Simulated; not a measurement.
# Si8C6Sc2, a composed functional: a self-consistent calculation at fixed positions

Program: an electronic-structure code (development build), plane waves with its own PAW datasets. The cell is a known structure type with other elements put in, then strained and with its atoms displaced. It was generated, and needn't be a real material.

## Input

Lengths are in Å, energies in eV and positions fractional. Keys for the starting density, mixing and convergence are left out.

```yaml
crystal:
  lattice:
    - [3.115445, -0.008368, 0.019279]
    - [1.574453, -6.292208, -0.00911]
    - [-0.064163, -0.031212, -10.484329]
  atoms:
    - { symbol: Si, position: [0.645921, 0.711276, 0.746882] }
    - { symbol: Si, position: [0.334168, 0.29774, 0.254186] }
    - { symbol: C, position: [0.206267, 0.607312, 0.390829] }
    - { symbol: C, position: [0.77937, 0.404919, 0.886366] }
    - { symbol: C, position: [0.824874, 0.399923, 0.614618] }
    - { symbol: C, position: [0.170984, 0.602837, 0.103663] }
    - { symbol: Si, position: [0.36114, 0.266954, 0.749758] }
    - { symbol: Si, position: [0.617945, 0.733389, 0.251518] }
    - { symbol: Sc, position: [0.477897, 0.000288, 0.992651] }
    - { symbol: Sc, position: [0.455645, 0.012577, 0.499637] }
    - { symbol: Si, position: [0.125322, 0.70612, 0.894284] }
    - { symbol: Si, position: [0.845107, 0.315333, 0.39196] }
    - { symbol: Si, position: [0.884407, 0.308389, 0.107366] }
    - { symbol: Si, position: [0.144481, 0.694771, 0.614425] }
    - { symbol: C, position: [0.997325, 0.991069, 0.747474] }
    - { symbol: C, position: [0.992331, 0.023598, 0.250005] }
kpoints:
  mp_grid: { grid: [6, 3, 2], shift: [0.0, 0.5, 0.0] }
magnetization:
  spin_polarized: false
scf:
  occupations: { method: fermi_dirac }
  lower_state_search: "off"
hamiltonian:
  pseudopotentials: { kind: paw }
  xc: { exchange: { rpw86: 0.42, b88: 0.58 }, correlation: pbe }
basis:
  ecutwfc: 420
```

## Result

- Free energy: -10925.8405 eV per cell, -682.8650 eV per atom (its zero depends on the PAW datasets)
- Energy extrapolated to zero smearing: -10925.7039 eV per cell
- Valence electrons: 78
- k-points at the start of the run: 20
- Spin: not polarised

Electrons near each atom are the smooth valence density's integral over a sphere (radii in Å: Si 1.40, C 1.06, Sc 1.40). The spheres may overlap, only waves up to 11 Å⁻¹ are summed, and the values aren't ionic charges.

| Atom | Electrons |
|---|---|
| Si 1 | 4.43 |
| Si 2 | 4.38 |
| C 3 | 3.44 |
| C 4 | 3.42 |
| C 5 | 3.46 |
| C 6 | 3.42 |
| Si 7 | 3.31 |
| Si 8 | 3.19 |
| Sc 9 | 9.62 |
| Sc 10 | 9.57 |
| Si 11 | 3.83 |
| Si 12 | 3.90 |
| Si 13 | 3.79 |
| Si 14 | 3.93 |
| C 15 | 3.48 |
| C 16 | 3.45 |

Long-wave Fourier components of the smooth valence density, as its integral over the cell times exp(-iG·r), in electrons:

| h k l | d, Å | Re | Im |
|---|---|---|---|
| 0 0 1 | 10.484 | -0.04 | 0.82 |
| 0 1 0 | 6.288 | 8.10 | -0.61 |
| 0 1 1 | 5.407 | -1.92 | 1.30 |
| 0 1 -1 | 5.378 | 2.00 | 0.37 |
| 0 0 2 | 5.242 | 5.06 | 0.84 |
| 0 1 2 | 4.038 | 8.80 | 0.58 |
| 0 1 -2 | 4.014 | 8.85 | -0.80 |
| 0 0 3 | 3.494 | 0.92 | 0.50 |
| 0 2 0 | 3.144 | 12.2 | -1.20 |
| 0 1 3 | 3.062 | 1.33 | 1.88 |
| 0 1 -3 | 3.047 | -1.88 | -0.34 |
| 1 1 0 | 3.028 | -5.86 | -2.41 |
| 1 0 0 | 3.020 | -3.98 | -2.62 |
| 0 2 1 | 3.016 | -3.96 | 1.44 |

This state isn't known to be the ground state.
